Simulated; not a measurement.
# Na7Br7, r2SCAN: a self-consistent calculation at fixed positions

Program: an electronic-structure code (development build), plane waves with its own PAW datasets. The cell is a slab in vacuum. It was generated, and needn't be a real material.

## Input

Lengths are in Å, energies in eV and positions fractional. Keys for the starting density, mixing and convergence are left out.

```yaml
crystal:
  lattice:
    - [4.244301, 0.0, 0.0]
    - [1.973493, 3.770065, 0.0]
    - [0.0, 0.0, 39.54967319]
  atoms:
    - { symbol: Na, position: [0.069622, 0.07614, 0.2149196] }
    - { symbol: Na, position: [0.404698, 0.371908, 0.30070099] }
    - { symbol: Na, position: [0.75419, 0.636711, 0.38780757] }
    - { symbol: Na, position: [0.09035, 0.943137, 0.47678764] }
    - { symbol: Na, position: [0.415078, 0.256572, 0.56484542] }
    - { symbol: Na, position: [0.738668, 0.550795, 0.65181346] }
    - { symbol: Na, position: [0.074825, 0.81945, 0.74127804] }
    - { symbol: Br, position: [0.741951, 0.713388, 0.26106466] }
    - { symbol: Br, position: [0.077762, 0.050114, 0.34578094] }
    - { symbol: Br, position: [0.414841, 0.288104, 0.43223131] }
    - { symbol: Br, position: [0.742771, 0.607232, 0.52214386] }
    - { symbol: Br, position: [0.072683, 0.8937, 0.61051446] }
    - { symbol: Br, position: [0.396237, 0.17245, 0.69834953] }
    - { symbol: Br, position: [0.741267, 0.484774, 0.7850804] }
kpoints:
  mp_grid: { grid: [5, 5, 1], shift: [0.5, 0.0, 0.0] }
magnetization:
  spin_polarized: false
scf:
  occupations: { method: fermi_dirac }
  lower_state_search: "off"
hamiltonian:
  pseudopotentials: { kind: paw }
  xc: r2scan
efield:
  axis: 3
  dipole_correction: true
basis:
  ecutwfc: 500
```

## Result

- Free energy: -29992.4641 eV per cell, -2142.3189 eV per atom (its zero depends on the PAW datasets)
- Energy extrapolated to zero smearing: -29992.3918 eV per cell
- Valence electrons: 112
- k-points at the start of the run: 13
- Spin: not polarised

Electrons near each atom are the smooth valence density's integral over a sphere (radii in Å: Na 1.40, Br 1.40). The spheres may overlap, only waves up to 11 Å⁻¹ are summed, and the values aren't ionic charges.

| Atom | Electrons |
|---|---|
| Na 1 | 8.14 |
| Na 2 | 8.21 |
| Na 3 | 8.20 |
| Na 4 | 8.17 |
| Na 5 | 8.18 |
| Na 6 | 8.19 |
| Na 7 | 8.19 |
| Br 8 | 6.13 |
| Br 9 | 6.14 |
| Br 10 | 6.12 |
| Br 11 | 6.13 |
| Br 12 | 6.13 |
| Br 13 | 6.12 |
| Br 14 | 5.93 |

Long-wave Fourier components of the smooth valence density, as its integral over the cell times exp(-iG·r), in electrons:

| h k l | d, Å | Re | Im |
|---|---|---|---|
| 0 0 1 | 39.550 | -54.2 | -1.27 |
| 0 0 2 | 19.775 | -19.5 | -0.29 |
| 0 0 3 | 13.183 | 9.81 | 0.82 |
| 0 0 4 | 9.887 | 14.0 | 0.28 |
| 0 0 5 | 7.910 | 2.35 | 0.61 |
| 0 0 6 | 6.592 | -8.31 | -0.83 |
| 0 0 7 | 5.650 | -6.20 | -1.78 |
| 0 0 8 | 4.944 | 3.08 | -0.08 |
| 0 0 9 | 4.394 | 4.88 | 4.88 |
| 0 0 10 | 3.955 | 1.39 | 3.68 |
| 0 1 0 | 3.770 | -0.74 | 0.89 |
| 1 0 0 | 3.760 | 6.40 | 0.38 |
| 0 1 1 | 3.753 | -4.75 | -4.51 |
| 0 1 -1 | 3.753 | 8.52 | 4.25 |

This state isn't known to be the ground state.
